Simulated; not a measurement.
# Se4C4Bi6, a composed functional: a self-consistent calculation at fixed positions

Program: an electronic-structure code (development build), plane waves with its own PAW datasets. The cell is a known structure type with other elements put in, then strained and with its atoms displaced. It was generated, and needn't be a real material.

## Input

Lengths are in Å, energies in eV and positions fractional. Keys for the starting density, mixing and convergence are left out.

```yaml
crystal:
  lattice:
    - [-4.261711, 4.259779, 4.299899]
    - [4.348562, -4.226573, 4.353543]
    - [4.186757, 4.151619, -4.266693]
  atoms:
    - { symbol: Se, position: [0.546174, 0.549992, 0.555468] }
    - { symbol: Se, position: [0.503436, 0.996302, 0.950301] }
    - { symbol: Se, position: [0.946959, 0.491029, 0.994304] }
    - { symbol: Se, position: [0.999863, 0.948854, 0.498104] }
    - { symbol: C, position: [0.037927, 0.034583, 0.035804] }
    - { symbol: C, position: [0.499149, 0.000918, 0.480346] }
    - { symbol: C, position: [0.466993, 0.515942, 0.010809] }
    - { symbol: C, position: [0.00519, 0.475052, 0.506936] }
    - { symbol: Bi, position: [0.254715, 0.541774, 0.304446] }
    - { symbol: Bi, position: [0.7451, 0.933305, 0.194271] }
    - { symbol: Bi, position: [0.300053, 0.247605, 0.557969] }
    - { symbol: Bi, position: [0.200373, 0.751673, 0.950406] }
    - { symbol: Bi, position: [0.550563, 0.300765, 0.249793] }
    - { symbol: Bi, position: [0.946239, 0.199561, 0.75565] }
kpoints:
  mp_grid: { grid: [3, 3, 3], shift: [0.0, 0.0, 0.5] }
magnetization:
  spin_polarized: false
scf:
  occupations: { method: fermi_dirac }
  lower_state_search: "off"
hamiltonian:
  pseudopotentials: { kind: paw }
  xc: { exchange: { rpbe: 0.35, slater: 0.65 }, correlation: lyp }
basis:
  ecutwfc: 420
```

## Result

- Free energy: -95221.8847 eV per cell, -6801.5632 eV per atom (its zero depends on the PAW datasets)
- Energy extrapolated to zero smearing: -95221.7639 eV per cell
- Valence electrons: 170
- k-points at the start of the run: 14
- Spin: not polarised

Electrons near each atom are the smooth valence density's integral over a sphere (radii in Å: Se 1.40, C 1.06, Bi 1.40). The spheres may overlap, only waves up to 11 Å⁻¹ are summed, and the values aren't ionic charges.

| Atom | Electrons |
|---|---|
| Se 1 | 15.66 |
| Se 2 | 15.58 |
| Se 3 | 15.61 |
| Se 4 | 15.62 |
| C 5 | 3.13 |
| C 6 | 3.11 |
| C 7 | 3.15 |
| C 8 | 3.12 |
| Bi 9 | 13.10 |
| Bi 10 | 13.11 |
| Bi 11 | 13.02 |
| Bi 12 | 13.00 |
| Bi 13 | 12.99 |
| Bi 14 | 13.08 |

Long-wave Fourier components of the smooth valence density, as its integral over the cell times exp(-iG·r), in electrons:

| h k l | d, Å | Re | Im |
|---|---|---|---|
| 0 1 0 | 6.138 | -0.42 | -7.83 |
| 1 0 0 | 6.055 | -1.08 | -8.19 |
| 1 -1 0 | 6.044 | 1.28 | 9.75 |
| 1 0 -1 | 6.015 | 0.31 | -7.16 |
| 0 1 -1 | 6.006 | -0.34 | 8.11 |
| 0 0 1 | 5.937 | 0.85 | -6.71 |
| 1 1 -1 | 4.326 | -54.2 | -2.69 |
| 1 -1 -1 | 4.266 | -53.8 | 3.37 |
| 1 -1 1 | 4.205 | -53.9 | -0.57 |
| 0 2 -1 | 3.532 | -11.5 | 16.0 |
| 1 1 0 | 3.530 | 7.53 | 13.7 |
| 1 -2 0 | 3.523 | 8.97 | 11.9 |
| 2 0 -1 | 3.503 | 8.29 | -15.5 |
| 0 1 1 | 3.490 | 9.22 | 14.4 |

This state isn't known to be the ground state.
